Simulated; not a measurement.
# Rb2Pa2F12, PBE: a self-consistent calculation at fixed positions

Program: an electronic-structure code (development build), plane waves with its own PAW datasets. The cell is disordered. It was generated, and needn't be a real material.

## Input

Lengths are in Å, energies in eV and positions fractional. Keys for the starting density, mixing and convergence are left out.

```yaml
crystal:
  lattice:
    - [6.480428, -0.654346, -0.460358]
    - [-1.226053, 6.775733, -0.672013]
    - [0.046794, -0.263237, 7.161835]
  atoms:
    - { symbol: Rb, position: [0.16067, 0.602312, 0.383268] }
    - { symbol: Rb, position: [0.631077, 0.233826, 0.114472] }
    - { symbol: Pa, position: [0.616818, 0.551104, 0.713053] }
    - { symbol: Pa, position: [0.044922, 0.938907, 0.01462] }
    - { symbol: F, position: [0.576831, 0.875145, 0.313054] }
    - { symbol: F, position: [0.246218, 0.634408, 0.905412] }
    - { symbol: F, position: [0.482585, 0.985847, 0.553143] }
    - { symbol: F, position: [0.799492, 0.778084, 0.436818] }
    - { symbol: F, position: [0.295298, 0.427334, 0.021316] }
    - { symbol: F, position: [0.700091, 0.173817, 0.708538] }
    - { symbol: F, position: [0.333733, 0.265857, 0.442113] }
    - { symbol: F, position: [0.38085, 0.945458, 0.783239] }
    - { symbol: F, position: [0.92507, 0.190369, 0.453683] }
    - { symbol: F, position: [0.909898, 0.045212, 0.669631] }
    - { symbol: F, position: [0.072148, 0.331428, 0.831719] }
    - { symbol: F, position: [0.326769, 0.016772, 0.343387] }
kpoints:
  mp_grid: { grid: [3, 3, 3], shift: [0.0, 0.0, 0.0] }
magnetization:
  spin_polarized: false
scf:
  occupations: { method: fermi_dirac }
  lower_state_search: "off"
hamiltonian:
  pseudopotentials: { kind: paw }
  xc: pbe
basis:
  ecutwfc: 420
```

## Result

- Free energy: -43509.5869 eV per cell, -2719.3492 eV per atom (its zero depends on the PAW datasets)
- Energy extrapolated to zero smearing: -43509.1032 eV per cell
- Valence electrons: 128
- k-points at the start of the run: 14
- Spin: not polarised

Electrons near each atom are the smooth valence density's integral over a sphere (radii in Å: Rb 1.40, Pa 1.40, F 0.96). The spheres may overlap, only waves up to 11 Å⁻¹ are summed, and the values aren't ionic charges.

| Atom | Electrons |
|---|---|
| Rb 1 | 7.46 |
| Rb 2 | 7.46 |
| Pa 3 | 9.39 |
| Pa 4 | 9.40 |
| F 5 | 6.51 |
| F 6 | 6.60 |
| F 7 | 6.48 |
| F 8 | 6.55 |
| F 9 | 6.59 |
| F 10 | 6.55 |
| F 11 | 6.58 |
| F 12 | 6.57 |
| F 13 | 6.54 |
| F 14 | 6.49 |
| F 15 | 6.51 |
| F 16 | 6.57 |

Long-wave Fourier components of the smooth valence density, as the integral over the cell of the density times exp(-iG·r), in electrons:

| h k l | d, Å | Re | Im |
|---|---|---|---|
| 0 0 1 | 7.066 | -12.0 | 10.2 |
| 0 1 0 | 6.585 | 17.9 | -7.16 |
| 1 0 0 | 6.260 | -6.87 | -7.70 |
| 1 -1 0 | 5.339 | -4.76 | 11.5 |
| 0 1 -1 | 5.243 | -18.2 | 4.12 |
| 1 0 -1 | 4.939 | 12.9 | -15.7 |
| 0 1 1 | 4.481 | -9.26 | -2.85 |
| 1 0 1 | 4.468 | 0.80 | -10.9 |
| 1 -1 1 | 4.346 | -6.16 | -3.34 |
| 1 -1 -1 | 4.179 | 6.99 | -0.33 |
| 1 1 0 | 4.014 | -0.96 | 6.14 |
| 1 1 -1 | 3.757 | 9.76 | -5.04 |
| 0 0 2 | 3.533 | 4.55 | 17.6 |
| 0 1 -2 | 3.338 | 6.52 | 3.35 |

This state isn't known to be the ground state.
